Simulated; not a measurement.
# O10Sr2CsTa3, a composed functional: a self-consistent calculation at fixed positions

Program: an electronic-structure code (development build), plane waves with its own PAW datasets. The cell is strained, with displaced atoms. It was generated, and needn't be a real material.

## Input

Lengths are in Å, energies in eV and positions fractional. Keys for the starting density, mixing and convergence are left out.

```yaml
crystal:
  lattice:
    - [3.95909594, 5.576e-05, -0.00019412]
    - [5.576e-05, 3.95902227, -0.00013391]
    - [-0.00077349, -0.00053356, 15.77454698]
  atoms:
    - { symbol: O, position: [0.01335055, 0.51236684, 0.25857649] }
    - { symbol: O, position: [0.51960862, 0.99318259, 0.2555306] }
    - { symbol: O, position: [0.01112355, 0.49169286, 0.74225227] }
    - { symbol: O, position: [0.50200904, 0.99567775, 0.74542852] }
    - { symbol: Sr, position: [0.48772293, 0.50296138, 0.14309354] }
    - { symbol: Sr, position: [0.52450999, 0.48672817, 0.85590117] }
    - { symbol: O, position: [0.00426574, 0.00869803, 0.39342017] }
    - { symbol: O, position: [0.99787157, 0.99279746, 0.6006018] }
    - { symbol: Cs, position: [0.50709149, 0.49864824, 0.49601991] }
    - { symbol: Ta, position: [0.01996406, 0.97922004, 0.27909987] }
    - { symbol: Ta, position: [0.00643065, 0.99593353, 0.71282687] }
    - { symbol: O, position: [0.96993762, 0.00436018, 0.12271662] }
    - { symbol: O, position: [0.97706684, 0.99553326, 0.86313081] }
    - { symbol: O, position: [0.99167617, 0.49512104, 0.00486904] }
    - { symbol: O, position: [0.50639519, 0.01873217, 0.99328399] }
    - { symbol: Ta, position: [0.99713513, 0.01814492, 0.00378256] }
kpoints:
  mp_grid: { grid: [5, 5, 2], shift: [0.0, 0.0, 0.5] }
magnetization:
  spin_polarized: false
scf:
  occupations: { method: fermi_dirac, width: 0.0172 }
  lower_state_search: "off"
hamiltonian:
  pseudopotentials: { kind: paw }
  xc: { exchange: r2scan, correlation: pbe }
basis:
  ecutwfc: 500
```

## Result

- Free energy: -48331.9040 eV per cell, -3020.7440 eV per atom (its zero depends on the PAW datasets)
- Energy extrapolated to zero smearing: -48331.9040 eV per cell
- Valence electrons: 128
- k-points at the start of the run: 25
- Spin: not polarised

Electrons near each atom are the smooth valence density's integral over a sphere (radii in Å: O 0.95, Sr 1.40, Cs 1.40, Ta 1.40). The spheres may overlap, only waves up to 11 Å⁻¹ are summed, and the values aren't ionic charges.

| Atom | Electrons |
|---|---|
| O 1 | 5.86 |
| O 2 | 5.83 |
| O 3 | 5.81 |
| O 4 | 5.80 |
| Sr 5 | 8.01 |
| Sr 6 | 8.02 |
| O 7 | 5.73 |
| O 8 | 5.79 |
| Cs 9 | 6.70 |
| Ta 10 | 11.94 |
| Ta 11 | 11.82 |
| O 12 | 5.81 |
| O 13 | 5.68 |
| O 14 | 5.86 |
| O 15 | 5.84 |
| Ta 16 | 11.93 |

Long-wave Fourier components of the smooth valence density, as the integral over the cell of the density times exp(-iG·r), in electrons:

| h k l | d, Å | Re | Im |
|---|---|---|---|
| 0 0 1 | 15.774 | 20.2 | -0.25 |
| 0 0 2 | 7.887 | -15.2 | -0.81 |
| 0 0 3 | 5.258 | 11.3 | -1.12 |
| 1 0 0 | 3.959 | 28.8 | 1.53 |
| 0 1 0 | 3.959 | 28.8 | -0.41 |
| 0 0 4 | 3.944 | 24.4 | -1.88 |
| 1 0 -1 | 3.840 | 1.69 | 2.54 |
| 0 1 -1 | 3.840 | -0.73 | -2.56 |
| 1 0 1 | 3.840 | -0.83 | 1.92 |
| 0 1 1 | 3.840 | 2.39 | -1.70 |
| 1 0 -2 | 3.538 | -4.78 | 3.71 |
| 0 1 -2 | 3.538 | -6.03 | -2.71 |
| 1 0 2 | 3.538 | -6.08 | -0.04 |
| 0 1 2 | 3.538 | -5.19 | -3.62 |

This state isn't known to be the ground state.
